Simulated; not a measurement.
# Cd6Lu2, PBE: a self-consistent calculation at fixed positions

Program: an electronic-structure code (development build), plane waves with its own PAW datasets. The cell is strained, with displaced atoms. It was generated, and needn't be a real material.

## Input

Lengths are in Å, energies in eV and positions fractional. Keys for the starting density, mixing and convergence are left out.

```yaml
crystal:
  lattice:
    - [3.41358, 5.215612, 0.023542]
    - [3.448615, -5.239397, 0.040834]
    - [-0.043017, 0.007844, -4.753557]
  atoms:
    - { symbol: Cd, position: [0.302214, 0.108609, 0.745377] }
    - { symbol: Cd, position: [0.690064, 0.873837, 0.26559] }
    - { symbol: Cd, position: [0.123906, 0.308835, 0.25001] }
    - { symbol: Cd, position: [0.88376, 0.691435, 0.746006] }
    - { symbol: Lu, position: [0.380792, 0.640955, 0.752063] }
    - { symbol: Lu, position: [0.632488, 0.364515, 0.247722] }
    - { symbol: Cd, position: [0.818172, 0.16286, 0.758432] }
    - { symbol: Cd, position: [0.177165, 0.827913, 0.241057] }
kpoints:
  mp_grid: { grid: [3, 3, 4], shift: [0.5, 0.5, 0.5] }
magnetization:
  spin_polarized: false
scf:
  occupations: { method: fermi_dirac }
  lower_state_search: "off"
hamiltonian:
  pseudopotentials: { kind: paw }
  xc: pbe
basis:
  ecutwfc: 420
```

## Result

- Free energy: -78992.9638 eV per cell, -9874.1205 eV per atom (its zero depends on the PAW datasets)
- Energy extrapolated to zero smearing: -78992.8719 eV per cell
- Valence electrons: 170
- k-points at the start of the run: 18
- Spin: not polarised

Electrons near each atom are the smooth valence density's integral over a sphere (radii in Å: Cd 1.40, Lu 1.40). The spheres may overlap, only waves up to 11 Å⁻¹ are summed, and the values aren't ionic charges.

| Atom | Electrons |
|---|---|
| Cd 1 | 18.89 |
| Cd 2 | 18.90 |
| Cd 3 | 18.87 |
| Cd 4 | 18.90 |
| Lu 5 | 22.86 |
| Lu 6 | 22.85 |
| Cd 7 | 18.85 |
| Cd 8 | 18.86 |

Long-wave Fourier components of the smooth valence density, as its integral over the cell times exp(-iG·r), in electrons:

| h k l | d, Å | Re | Im |
|---|---|---|---|
| 0 1 0 | 5.754 | 2.39 | 2.46 |
| 1 0 0 | 5.718 | -2.31 | 0.60 |
| 1 -1 0 | 5.227 | 2.40 | -0.32 |
| 0 0 1 | 4.753 | -0.15 | 0.07 |
| 0 1 -1 | 3.696 | 10.0 | -3.56 |
| 1 0 -1 | 3.680 | -6.52 | -0.85 |
| 0 1 1 | 3.634 | -11.4 | 1.37 |
| 1 0 1 | 3.631 | 7.99 | -1.58 |
| 1 -1 1 | 3.522 | -8.33 | -0.84 |
| 1 -1 -1 | 3.511 | 4.62 | -0.42 |
| 1 1 0 | 3.431 | 13.6 | -2.31 |
| 1 -2 0 | 3.116 | -1.76 | -0.54 |
| 2 -1 0 | 3.099 | -2.94 | -2.79 |
| 0 2 0 | 2.877 | -35.6 | -0.28 |

This state isn't known to be the ground state.
